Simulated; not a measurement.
# Ni5Eu, PBE: a self-consistent calculation at fixed positions

Program: an electronic-structure code (development build), plane waves with its own PAW datasets. The cell is strained, with displaced atoms. It was generated, and needn't be a real material.

## Input

Lengths are in Å, energies in eV and positions fractional. Keys for the starting density, mixing and convergence are left out.

```yaml
crystal:
  lattice:
    - [2.444591, 4.219694, 0.012088]
    - [-2.41266, 4.201259, 0.034684]
    - [-0.018188, 0.021735, 3.859712]
  atoms:
    - { symbol: Ni, position: [0.470658, 0.495101, 0.53777] }
    - { symbol: Ni, position: [0.494273, 0.002165, 0.537514] }
    - { symbol: Ni, position: [0.012093, 0.482785, 0.500941] }
    - { symbol: Eu, position: [0.003128, 0.968993, 0.026103] }
    - { symbol: Ni, position: [0.335016, 0.324748, 0.019586] }
    - { symbol: Ni, position: [0.671609, 0.666473, 0.00163] }
kpoints:
  mp_grid: { grid: [4, 4, 5], shift: [0.5, 0.0, 0.0] }
magnetization:
  spin_polarized: false
scf:
  occupations: { method: fermi_dirac }
  lower_state_search: "off"
hamiltonian:
  pseudopotentials: { kind: paw }
  xc: pbe
basis:
  ecutwfc: 420
```

## Result

- Free energy: -37959.7060 eV per cell, -6326.6177 eV per atom (its zero depends on the PAW datasets)
- Energy extrapolated to zero smearing: -37959.1915 eV per cell
- Valence electrons: 107
- k-points at the start of the run: 40
- Spin: not polarised

Electrons near each atom are the smooth valence density's integral over a sphere (radii in Å: Ni 1.38, Eu 1.40). The spheres may overlap, only waves up to 11 Å⁻¹ are summed, and the values aren't ionic charges.

| Atom | Electrons |
|---|---|
| Ni 1 | 18.02 |
| Ni 2 | 18.05 |
| Ni 3 | 18.03 |
| Eu 4 | 14.87 |
| Ni 5 | 18.09 |
| Ni 6 | 17.93 |

Long-wave Fourier components of the smooth valence density, as its integral over the cell times exp(-iG·r), in electrons:

| h k l | d, Å | Re | Im |
|---|---|---|---|
| 1 0 0 | 4.221 | -18.1 | -4.51 |
| 1 1 0 | 4.210 | -20.2 | 4.51 |
| 0 1 0 | 4.193 | -18.1 | -0.36 |
| 0 0 1 | 3.859 | -2.75 | 3.24 |
| 1 1 1 | 2.861 | 9.36 | -1.31 |
| 0 1 1 | 2.859 | 8.55 | 2.75 |
| 1 0 -1 | 2.852 | 9.02 | 10.7 |
| 1 0 1 | 2.845 | 7.75 | -2.67 |
| 1 1 -1 | 2.829 | 7.41 | -0.01 |
| 0 1 -1 | 2.821 | 10.2 | 4.22 |
| 2 1 0 | 2.438 | 20.5 | -2.63 |
| 1 -1 0 | 2.429 | 19.5 | 0.67 |
| 1 2 0 | 2.422 | 19.3 | 2.20 |
| 2 0 0 | 2.111 | 26.8 | 3.27 |

This state isn't known to be the ground state.
